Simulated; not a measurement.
# F15La5ScCu, PBE: a self-consistent calculation at fixed positions

Program: an electronic-structure code (development build), plane waves with its own PAW datasets. The cell is a stack of two films. It was generated, and needn't be a real material.

## Input

Lengths are in Å, energies in eV and positions fractional. Keys for the starting density, mixing and convergence are left out.

```yaml
crystal:
  lattice:
    - [3.877227, -0.050593, -0.104578]
    - [-0.824082, -3.258641, 0.022585]
    - [-0.626282, 0.005757, 22.881471]
  atoms:
    - { symbol: F, position: [0.214981, 0.205725, 0.060578] }
    - { symbol: F, position: [0.644063, 0.887997, 0.232484] }
    - { symbol: F, position: [0.159784, 0.702756, 0.390669] }
    - { symbol: F, position: [0.721896, 0.432462, 0.562939] }
    - { symbol: F, position: [0.224668, 0.196889, 0.739934] }
    - { symbol: F, position: [0.893054, 0.493642, 0.156626] }
    - { symbol: F, position: [0.470995, 0.348617, 0.310075] }
    - { symbol: F, position: [0.911121, 0.03817, 0.472022] }
    - { symbol: F, position: [0.445054, 0.811974, 0.659953] }
    - { symbol: F, position: [0.904212, 0.52302, 0.817135] }
    - { symbol: La, position: [0.494967, 0.845134, 0.100602] }
    - { symbol: La, position: [0.054403, 0.647171, 0.2767] }
    - { symbol: La, position: [0.560686, 0.369649, 0.435159] }
    - { symbol: La, position: [0.12416, 0.13377, 0.598695] }
    - { symbol: La, position: [0.596292, 0.852912, 0.774267] }
    - { symbol: F, position: [0.779047, 0.489391, 0.027324] }
    - { symbol: F, position: [0.301654, 0.29953, 0.184099] }
    - { symbol: F, position: [0.752606, 0.97683, 0.365112] }
    - { symbol: F, position: [0.30605, 0.746474, 0.513621] }
    - { symbol: F, position: [0.811933, 0.508955, 0.698011] }
    - { symbol: Sc, position: [0.706881, 0.918075, 0.954236] }
    - { symbol: Cu, position: [0.195055, 0.400698, 0.896267] }
kpoints:
  mp_grid: { grid: [5, 6, 1], shift: [0.5, 0.5, 0.5] }
magnetization:
  spin_polarized: false
scf:
  occupations: { method: fermi_dirac }
  lower_state_search: "off"
hamiltonian:
  pseudopotentials: { kind: paw }
  xc: pbe
basis:
  ecutwfc: 420
```

## Result

- Free energy: -52161.7682 eV per cell, -2370.9895 eV per atom (its zero depends on the PAW datasets)
- Energy extrapolated to zero smearing: -52161.6860 eV per cell
- Valence electrons: 190
- k-points at the start of the run: 15
- Spin: not polarised

Electrons near each atom are the smooth valence density's integral over a sphere (radii in Å: F 0.96, La 1.40, Sc 1.40, Cu 1.40). The spheres may overlap, only waves up to 11 Å⁻¹ are summed, and the values aren't ionic charges.

| Atom | Electrons |
|---|---|
| F 1 | 6.84 |
| F 2 | 6.76 |
| F 3 | 6.77 |
| F 4 | 6.77 |
| F 5 | 6.78 |
| F 6 | 6.72 |
| F 7 | 6.79 |
| F 8 | 6.81 |
| F 9 | 6.73 |
| F 10 | 6.82 |
| La 11 | 8.40 |
| La 12 | 8.28 |
| La 13 | 8.35 |
| La 14 | 8.26 |
| La 15 | 8.47 |
| F 16 | 6.72 |
| F 17 | 6.72 |
| F 18 | 6.77 |
| F 19 | 6.73 |
| F 20 | 6.72 |
| Sc 21 | 9.48 |
| Cu 22 | 18.39 |

Long-wave Fourier components of the smooth valence density, as its integral over the cell times exp(-iG·r), in electrons:

| h k l | d, Å | Re | Im |
|---|---|---|---|
| 0 0 1 | 22.856 | -0.28 | -0.96 |
| 0 0 2 | 11.428 | -1.13 | 6.65 |
| 0 0 3 | 7.619 | -2.95 | -0.39 |
| 0 0 4 | 5.714 | -3.58 | 6.50 |
| 0 0 5 | 4.571 | -10.1 | 3.82 |
| 0 0 6 | 3.809 | -13.8 | -10.3 |
| 1 0 0 | 3.767 | 0.44 | -1.41 |
| 1 0 -1 | 3.749 | -1.37 | -10.3 |
| 1 0 1 | 3.686 | 8.37 | 2.15 |
| 1 0 -2 | 3.635 | 0.47 | -7.66 |
| 1 0 2 | 3.523 | 7.50 | 8.60 |
| 1 0 -3 | 3.450 | -17.4 | 5.84 |
| 1 0 3 | 3.308 | -0.33 | 11.9 |
| 0 1 0 | 3.269 | -17.7 | -4.22 |

This state isn't known to be the ground state.
